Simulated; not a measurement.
# Se6Mo3Pr2Al4Si2, PBE: a self-consistent calculation at fixed positions

Program: an electronic-structure code (development build), plane waves with its own PAW datasets. The cell is a stack of two films. It was generated, and needn't be a real material.

## Input

Lengths are in Å, energies in eV and positions fractional. Keys for the starting density, mixing and convergence are left out.

```yaml
crystal:
  lattice:
    - [3.74745, -0.021277, 0.047409]
    - [-1.855296, -3.075456, -0.082705]
    - [0.365456, 0.525162, 29.389373]
  atoms:
    - { symbol: Se, position: [0.355604, 0.979403, 0.062063] }
    - { symbol: Se, position: [0.693577, 0.627187, 0.246964] }
    - { symbol: Se, position: [0.977498, 0.225163, 0.430595] }
    - { symbol: Mo, position: [0.715998, 0.632427, 0.011933] }
    - { symbol: Mo, position: [0.996804, 0.303761, 0.198042] }
    - { symbol: Mo, position: [0.340607, 0.953741, 0.378663] }
    - { symbol: Se, position: [0.689563, 0.558561, 0.158655] }
    - { symbol: Se, position: [0.028359, 0.281655, 0.32904] }
    - { symbol: Se, position: [0.407733, 0.004277, 0.507197] }
    - { symbol: Pr, position: [0.649756, 0.000635, 0.591399] }
    - { symbol: Pr, position: [0.099704, 0.748955, 0.823357] }
    - { symbol: Al, position: [0.754217, 0.04353, 0.726849] }
    - { symbol: Al, position: [0.010649, 0.763025, 0.948167] }
    - { symbol: Al, position: [0.054972, 0.724302, 0.686531] }
    - { symbol: Al, position: [0.398497, 0.392721, 0.90798] }
    - { symbol: Si, position: [0.308204, 0.315529, 0.705527] }
    - { symbol: Si, position: [0.708948, 0.009162, 0.925992] }
kpoints:
  mp_grid: { grid: [6, 6, 1], shift: [0.5, 0.5, 0.5] }
magnetization:
  spin_polarized: false
scf:
  occupations: { method: fermi_dirac }
  lower_state_search: "off"
hamiltonian:
  pseudopotentials: { kind: paw }
  xc: pbe
basis:
  ecutwfc: 420
```

## Result

- Free energy: -64958.9221 eV per cell, -3821.1131 eV per atom (its zero depends on the PAW datasets)
- Energy extrapolated to zero smearing: -64958.4023 eV per cell
- Valence electrons: 184
- k-points at the start of the run: 18
- Spin: not polarised

Electrons near each atom are the smooth valence density's integral over a sphere (radii in Å: Se 1.40, Mo 1.40, Pr 1.40, Al 1.40, Si 1.40). The spheres may overlap, only waves up to 11 Å⁻¹ are summed, and the values aren't ionic charges.

| Atom | Electrons |
|---|---|
| Se 1 | 15.07 |
| Se 2 | 15.22 |
| Se 3 | 15.07 |
| Mo 4 | 12.76 |
| Mo 5 | 13.07 |
| Mo 6 | 12.63 |
| Se 7 | 15.54 |
| Se 8 | 15.15 |
| Se 9 | 14.88 |
| Pr 10 | 10.49 |
| Pr 11 | 10.43 |
| Al 12 | 3.16 |
| Al 13 | 3.82 |
| Al 14 | 3.22 |
| Al 15 | 3.26 |
| Si 16 | 4.52 |
| Si 17 | 4.54 |

Long-wave Fourier components of the smooth valence density, as its integral over the cell times exp(-iG·r), in electrons:

| h k l | d, Å | Re | Im |
|---|---|---|---|
| 0 0 1 | 29.367 | -4.93 | -46.9 |
| 0 0 2 | 14.683 | 4.85 | 2.14 |
| 0 0 3 | 9.789 | -5.44 | -6.10 |
| 0 0 4 | 7.342 | 5.20 | 0.02 |
| 0 0 5 | 5.873 | 24.2 | -5.42 |
| 0 0 6 | 4.894 | 13.0 | -24.7 |
| 0 0 7 | 4.195 | -6.42 | -10.3 |
| 0 0 8 | 3.671 | -12.4 | -0.56 |
| 0 0 9 | 3.263 | -19.5 | -10.6 |
| 1 0 0 | 3.220 | 1.37 | 8.39 |
| 1 0 1 | 3.201 | 6.54 | 4.99 |
| 1 0 -1 | 3.200 | -17.8 | 19.1 |
| 1 -1 0 | 3.185 | -7.29 | -5.75 |
| 1 -1 1 | 3.180 | 23.3 | -36.0 |

This state isn't known to be the ground state.
